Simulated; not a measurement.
# Mo4Zr2, r2SCAN with spin-orbit coupling: a self-consistent calculation at fixed positions

Program: an electronic-structure code (development build), plane waves with its own PAW datasets. The cell is a known structure type with other elements put in, then strained and with its atoms displaced. It was generated, and needn't be a real material.

## Input

Lengths are in Å, energies in eV and positions fractional. Keys for the starting density, mixing and convergence are left out.

```yaml
crystal:
  lattice:
    - [-0.224355, 3.795345, 3.668721]
    - [3.625988, -0.102797, 3.547163]
    - [3.79085, 3.838649, -0.267659]
  atoms:
    - { symbol: Mo, position: [0.66463, 0.594832, 0.573638] }
    - { symbol: Mo, position: [0.10871, 0.643702, 0.65791] }
    - { symbol: Mo, position: [0.664003, 0.645403, 0.091955] }
    - { symbol: Mo, position: [0.600633, 0.137543, 0.633819] }
    - { symbol: Zr, position: [0.040663, 0.985916, 0.917221] }
    - { symbol: Zr, position: [0.203725, 0.275651, 0.238688] }
kpoints:
  mp_grid: { grid: [4, 4, 4], shift: [0.5, 0.0, 0.0] }
magnetization:
  noncollinear: true
  spin_orbit: true
scf:
  occupations: { method: fermi_dirac }
hamiltonian:
  pseudopotentials: { kind: paw_fr }
  xc: r2scan
basis:
  ecutwfc: 500
```

## Result

- Free energy: -28225.5690 eV per cell, -4704.2615 eV per atom (its zero depends on the PAW datasets)
- Energy extrapolated to zero smearing: -28225.4823 eV per cell
- Valence electrons: 80
- k-points at the start of the run: 32
- Spin: spinor wavefunctions, with every site's spin moment under 0.01 μB

Electrons near each atom are the smooth valence density's integral over a sphere (radii in Å: Mo 1.40, Zr 1.40). The spheres may overlap, only waves up to 11 Å⁻¹ are summed, and the values aren't ionic charges.

| Atom | Electrons |
|---|---|
| Mo 1 | 13.08 |
| Mo 2 | 13.03 |
| Mo 3 | 12.95 |
| Mo 4 | 12.99 |
| Zr 5 | 10.21 |
| Zr 6 | 10.02 |

Long-wave Fourier components of the smooth valence density, as the integral over the cell of the density times exp(-iG·r), in electrons:

| h k l | d, Å | Re | Im |
|---|---|---|---|
| 0 0 1 | 4.582 | -5.47 | 11.6 |
| 1 0 0 | 4.512 | -0.45 | 7.48 |
| 0 1 0 | 4.317 | -7.65 | 6.82 |
| 1 1 1 | 4.165 | -12.9 | 0.97 |
| 1 0 1 | 3.866 | 3.31 | -0.65 |
| 0 1 1 | 3.805 | 0.88 | 6.59 |
| 1 1 0 | 3.725 | -4.58 | -1.51 |
| 1 0 -1 | 2.811 | 8.92 | -4.07 |
| 1 -1 0 | 2.737 | 9.28 | -6.46 |
| 0 1 -1 | 2.737 | 10.2 | -1.20 |
| 1 1 2 | 2.687 | 8.69 | -1.95 |
| 2 1 1 | 2.631 | 8.63 | 1.90 |
| 1 2 1 | 2.534 | 8.91 | -4.15 |
| 1 -1 -1 | 2.365 | 5.28 | 13.5 |

This state isn't known to be the ground state.
